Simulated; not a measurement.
# I6N2Co, a composed functional: a self-consistent calculation at fixed positions

Program: an electronic-structure code (development build), plane waves with its own PAW datasets. The cell is a known structure type with other elements put in, then strained and with its atoms displaced. It was generated, and needn't be a real material.

## Input

Lengths are in Å, energies in eV and positions fractional. Keys for the starting density, mixing and convergence are left out.

```yaml
crystal:
  lattice:
    - [0.015938, 5.44038, 5.458919]
    - [5.357565, -0.042178, 5.517035]
    - [5.220882, 5.361814, 0.094504]
  atoms:
    - { symbol: I, position: [0.75296, 0.233082, 0.227124] }
    - { symbol: I, position: [0.25672, 0.772582, 0.220689] }
    - { symbol: I, position: [0.242199, 0.759321, 0.762412] }
    - { symbol: I, position: [0.759928, 0.260425, 0.776815] }
    - { symbol: I, position: [0.272382, 0.23712, 0.738517] }
    - { symbol: I, position: [0.750691, 0.769345, 0.245935] }
    - { symbol: "N", position: [0.271396, 0.220622, 0.260737] }
    - { symbol: "N", position: [0.736842, 0.731805, 0.766242] }
    - { symbol: Co, position: [0.980564, 0.01887, 0.002646] }
kpoints:
  mp_grid: { grid: [3, 3, 3], shift: [0.5, 0.5, 0.0] }
magnetization:
  spin_polarized: false
scf:
  occupations: { method: fermi_dirac }
  lower_state_search: "off"
hamiltonian:
  pseudopotentials: { kind: paw }
  xc:
    exchange: { pbe: { weight: 1.0, kappa: 1.24, mu: 0.2174 } }
    correlation: pbe
basis:
  ecutwfc: 420
```

## Result

- Free energy: -50987.5509 eV per cell, -5665.2834 eV per atom (its zero depends on the PAW datasets)
- Energy extrapolated to zero smearing: -50987.1831 eV per cell
- Valence electrons: 129
- k-points at the start of the run: 14
- Spin: not polarised

Electrons near each atom are the smooth valence density's integral over a sphere (radii in Å: I 1.40, N 1.02, Co 1.39). The spheres may overlap, only waves up to 11 Å⁻¹ are summed, and the values aren't ionic charges.

| Atom | Electrons |
|---|---|
| I 1 | 15.06 |
| I 2 | 14.95 |
| I 3 | 14.97 |
| I 4 | 15.01 |
| I 5 | 14.92 |
| I 6 | 14.97 |
| N 7 | 4.04 |
| N 8 | 4.04 |
| Co 9 | 16.85 |

Long-wave Fourier components of the smooth valence density, as its integral over the cell times exp(-iG·r), in electrons:

| h k l | d, Å | Re | Im |
|---|---|---|---|
| 0 1 0 | 6.305 | 22.5 | -1.90 |
| 1 1 1 | 6.237 | 26.8 | -0.57 |
| 1 0 0 | 6.213 | 13.9 | 2.00 |
| 0 0 1 | 6.092 | 23.5 | -0.13 |
| 1 1 0 | 5.439 | 34.4 | -1.68 |
| 1 0 1 | 5.421 | 34.9 | 4.51 |
| 0 1 1 | 5.279 | 34.1 | -6.04 |
| 2 1 1 | 3.853 | -2.21 | 11.3 |
| 1 2 1 | 3.843 | -2.67 | -7.05 |
| 0 1 -1 | 3.826 | -2.10 | 4.40 |
| 1 -1 0 | 3.826 | -3.38 | -0.21 |
| 1 1 2 | 3.740 | -0.18 | 0.11 |
| 1 0 -1 | 3.735 | -2.61 | 4.27 |
| 1 2 0 | 3.297 | 14.7 | -1.33 |

This state isn't known to be the ground state.
